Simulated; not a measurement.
# Ga2B2O6, PBE: a self-consistent calculation at fixed positions

Program: an electronic-structure code (development build), plane waves with its own PAW datasets. The cell is strained, with displaced atoms. It was generated, and needn't be a real material.

## Input

Lengths are in Å, energies in eV and positions fractional. Keys for the starting density, mixing and convergence are left out.

```yaml
crystal:
  lattice:
    - [2.424936, 3.902334, -0.11368]
    - [-2.314461, 3.838551, -0.013312]
    - [-0.140701, -2.656177, 4.779974]
  atoms:
    - { symbol: Ga, position: [0.996672, 0.007896, 0.010479] }
    - { symbol: Ga, position: [0.485995, 0.503602, 0.492751] }
    - { symbol: B, position: [0.250235, 0.244871, 0.755554] }
    - { symbol: B, position: [0.743197, 0.755841, 0.245701] }
    - { symbol: O, position: [0.545532, 0.22743, 0.747352] }
    - { symbol: O, position: [0.929267, 0.537636, 0.754053] }
    - { symbol: O, position: [0.262143, 0.929142, 0.758692] }
    - { symbol: O, position: [0.467267, 0.742837, 0.230196] }
    - { symbol: O, position: [0.072565, 0.448475, 0.259487] }
    - { symbol: O, position: [0.75393, 0.044813, 0.242646] }
kpoints:
  mp_grid: { grid: [5, 5, 4], shift: [0.5, 0.0, 0.5] }
magnetization:
  spin_polarized: false
scf:
  occupations: { method: fermi_dirac }
  lower_state_search: "off"
hamiltonian:
  pseudopotentials: { kind: paw }
  xc: pbe
basis:
  ecutwfc: 420
```

## Result

- Free energy: -11287.4537 eV per cell, -1128.7454 eV per atom (its zero depends on the PAW datasets)
- Energy extrapolated to zero smearing: -11287.4537 eV per cell
- Valence electrons: 68
- k-points at the start of the run: 50
- Spin: not polarised

Electrons near each atom are the smooth valence density's integral over a sphere (radii in Å: Ga 1.40, B 1.15, O 0.95). The spheres may overlap, only waves up to 11 Å⁻¹ are summed, and the values aren't ionic charges.

| Atom | Electrons |
|---|---|
| Ga 1 | 12.67 |
| Ga 2 | 12.84 |
| B 3 | 5.08 |
| B 4 | 5.68 |
| O 5 | 5.95 |
| O 6 | 5.86 |
| O 7 | 5.90 |
| O 8 | 6.03 |
| O 9 | 5.89 |
| O 10 | 5.97 |

Long-wave Fourier components of the smooth valence density, as its integral over the cell times exp(-iG·r), in electrons:

| h k l | d, Å | Re | Im |
|---|---|---|---|
| 0 0 1 | 4.733 | 1.05 | -1.11 |
| 1 0 0 | 3.873 | -1.01 | -0.30 |
| 0 1 0 | 3.862 | 0.33 | 0.14 |
| 1 1 -1 | 3.762 | -1.03 | -0.48 |
| 1 0 -1 | 3.627 | 12.6 | 1.59 |
| 0 1 -1 | 3.450 | 13.4 | -0.13 |
| 1 1 0 | 3.352 | 11.7 | 0.14 |
| 0 1 1 | 2.678 | 22.2 | 0.37 |
| 1 1 -2 | 2.657 | 22.5 | 1.62 |
| 1 0 1 | 2.612 | 20.4 | 0.45 |
| 1 0 -2 | 2.393 | -0.18 | -0.67 |
| 1 -1 0 | 2.367 | 6.60 | 2.44 |
| 0 0 2 | 2.366 | -8.26 | -0.67 |
| 0 1 -2 | 2.293 | -0.91 | 1.85 |

This state isn't known to be the ground state.
